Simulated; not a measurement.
# Hf4S4, BLYP: a self-consistent calculation at fixed positions

Program: an electronic-structure code (development build), plane waves with its own PAW datasets. The cell is a known structure type with other elements put in, then strained and with its atoms displaced. It was generated, and needn't be a real material.

## Input

Lengths are in Å, energies in eV and positions fractional. Keys for the starting density, mixing and convergence are left out.

```yaml
crystal:
  lattice:
    - [-3.651504, 3.590128, 3.247395]
    - [3.53237, -3.656807, 3.187335]
    - [3.658701, 3.664005, -3.323743]
  atoms:
    - { symbol: Hf, position: [0.749738, 0.241327, 0.492834] }
    - { symbol: Hf, position: [0.255429, 0.757545, 0.486152] }
    - { symbol: Hf, position: [0.249952, 0.251734, 0.997856] }
    - { symbol: Hf, position: [0.74605, 0.749658, 0.007089] }
    - { symbol: S, position: [0.668322, 0.177919, 0.868548] }
    - { symbol: S, position: [0.172595, 0.306102, 0.489266] }
    - { symbol: S, position: [0.305685, 0.806077, 0.12088] }
    - { symbol: S, position: [0.802397, 0.683449, 0.503321] }
kpoints:
  mp_grid: { grid: [4, 4, 4], shift: [0.5, 0.5, 0.5] }
magnetization:
  spin_polarized: false
scf:
  occupations: { method: fermi_dirac }
  lower_state_search: "off"
hamiltonian:
  pseudopotentials: { kind: paw }
  xc: blyp
basis:
  ecutwfc: 420
```

## Result

- Free energy: -66612.2256 eV per cell, -8326.5282 eV per atom (its zero depends on the PAW datasets)
- Energy extrapolated to zero smearing: -66612.1219 eV per cell
- Valence electrons: 128
- k-points at the start of the run: 32
- Spin: not polarised

Electrons near each atom are the smooth valence density's integral over a sphere (radii in Å: Hf 1.40, S 1.32). The spheres may overlap, only waves up to 11 Å⁻¹ are summed, and the values aren't ionic charges.

| Atom | Electrons |
|---|---|
| Hf 1 | 24.17 |
| Hf 2 | 24.18 |
| Hf 3 | 23.75 |
| Hf 4 | 23.75 |
| S 5 | 5.47 |
| S 6 | 5.47 |
| S 7 | 5.50 |
| S 8 | 5.41 |

Long-wave Fourier components of the smooth valence density, as its integral over the cell times exp(-iG·r), in electrons:

| h k l | d, Å | Re | Im |
|---|---|---|---|
| 0 0 1 | 5.109 | -2.71 | -3.64 |
| 1 -1 0 | 5.102 | -2.78 | 1.65 |
| 1 0 -1 | 4.884 | -0.13 | -0.21 |
| 0 1 -1 | 4.862 | -4.40 | 0.17 |
| 1 0 0 | 4.763 | -1.50 | -0.03 |
| 0 1 0 | 4.705 | 2.06 | 0.07 |
| 1 -1 1 | 3.627 | 68.2 | 1.22 |
| 1 -1 -1 | 3.594 | 67.2 | -2.16 |
| 1 1 -1 | 3.215 | -60.3 | 3.15 |
| 0 1 -2 | 2.935 | -6.29 | -0.38 |
| 1 0 -2 | 2.931 | 1.92 | 0.32 |
| 2 -1 -1 | 2.906 | -8.13 | -0.67 |
| 1 -2 1 | 2.893 | 9.40 | 0.35 |
| 2 -1 0 | 2.889 | 5.83 | 0.86 |

This state isn't known to be the ground state.
